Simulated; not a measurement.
# Cs3GaF6, LDA with spin-orbit coupling: a self-consistent calculation at fixed positions

Program: an electronic-structure code (development build), plane waves with its own PAW datasets. The cell matches entry 7713196 of the Crystallography Open Database, at 1.024 times its volume per atom.

## Input

Lengths are in Å, energies in eV and positions fractional. Keys for the starting density, mixing and convergence are left out.

```yaml
crystal:
  lattice:
    - [0.0, 4.761638, 4.761638]
    - [4.761638, 0.0, 4.761638]
    - [4.761638, 4.761638, 0.0]
  atoms:
    - { symbol: Cs, position: [0.75, 0.75, 0.75] }
    - { symbol: Cs, position: [0.25, 0.25, 0.25] }
    - { symbol: Cs, position: [0.0, 0.0, 0.0] }
    - { symbol: Ga, position: [0.5, 0.5, 0.5] }
    - { symbol: F, position: [0.2965, 0.7035, 0.7035] }
    - { symbol: F, position: [0.7035, 0.2965, 0.7035] }
    - { symbol: F, position: [0.7035, 0.2965, 0.2965] }
    - { symbol: F, position: [0.2965, 0.7035, 0.2965] }
    - { symbol: F, position: [0.7035, 0.7035, 0.2965] }
    - { symbol: F, position: [0.2965, 0.2965, 0.7035] }
kpoints:
  mp_grid: { grid: [4, 4, 4], shift: [0.0, 0.0, 0.0] }
magnetization:
  noncollinear: true
  spin_orbit: true
scf:
  occupations: { method: fermi_dirac }
hamiltonian:
  pseudopotentials: { kind: paw_fr }
  xc: lda
basis:
  ecutwfc: 420
```

## Result

- Free energy: -25007.8250 eV per cell, -2500.7825 eV per atom (its zero depends on the PAW datasets)
- Energy extrapolated to zero smearing: -25007.8250 eV per cell
- Valence electrons: 82
- k-points at the start of the run: 8
- Spin: spinor wavefunctions, with every site's spin moment under 0.01 μB

Electrons near each atom are the smooth valence density's integral over a sphere (radii in Å: Cs 1.40, Ga 1.40, F 0.96). The spheres may overlap, only waves up to 11 Å⁻¹ are summed, and the values aren't ionic charges.

| Atom | Electrons |
|---|---|
| Cs 1 | 6.63 |
| Cs 2 | 6.63 |
| Cs 3 | 6.71 |
| Ga 4 | 12.96 |
| F 5 | 6.67 |
| F 6 | 6.67 |
| F 7 | 6.67 |
| F 8 | 6.67 |
| F 9 | 6.67 |
| F 10 | 6.67 |

Long-wave Fourier components of the smooth valence density, as its integral over the cell times exp(-iG·r), in electrons:

| h k l | d, Å | Re | Im |
|---|---|---|---|
| 0 0 1 | 5.498 | -16.4 | 0.00 |
| 0 1 0 | 5.498 | -16.4 | 0.00 |
| 1 0 0 | 5.498 | -16.4 | 0.00 |
| 1 1 1 | 5.498 | -16.4 | 0.00 |
| 0 1 1 | 4.762 | 20.3 | 0.00 |
| 1 0 1 | 4.762 | 20.3 | 0.00 |
| 1 1 0 | 4.762 | 20.3 | 0.00 |
| 0 1 -1 | 3.367 | 12.7 | 0.00 |
| 1 0 -1 | 3.367 | 12.7 | 0.00 |
| 1 1 2 | 3.367 | 12.7 | 0.00 |
| 1 2 1 | 3.367 | 12.7 | 0.00 |
| 1 -1 0 | 3.367 | 12.7 | 0.00 |
| 2 1 1 | 3.367 | 12.7 | 0.00 |
| 1 1 -1 | 2.871 | -3.88 | 0.00 |

This state isn't known to be the ground state.
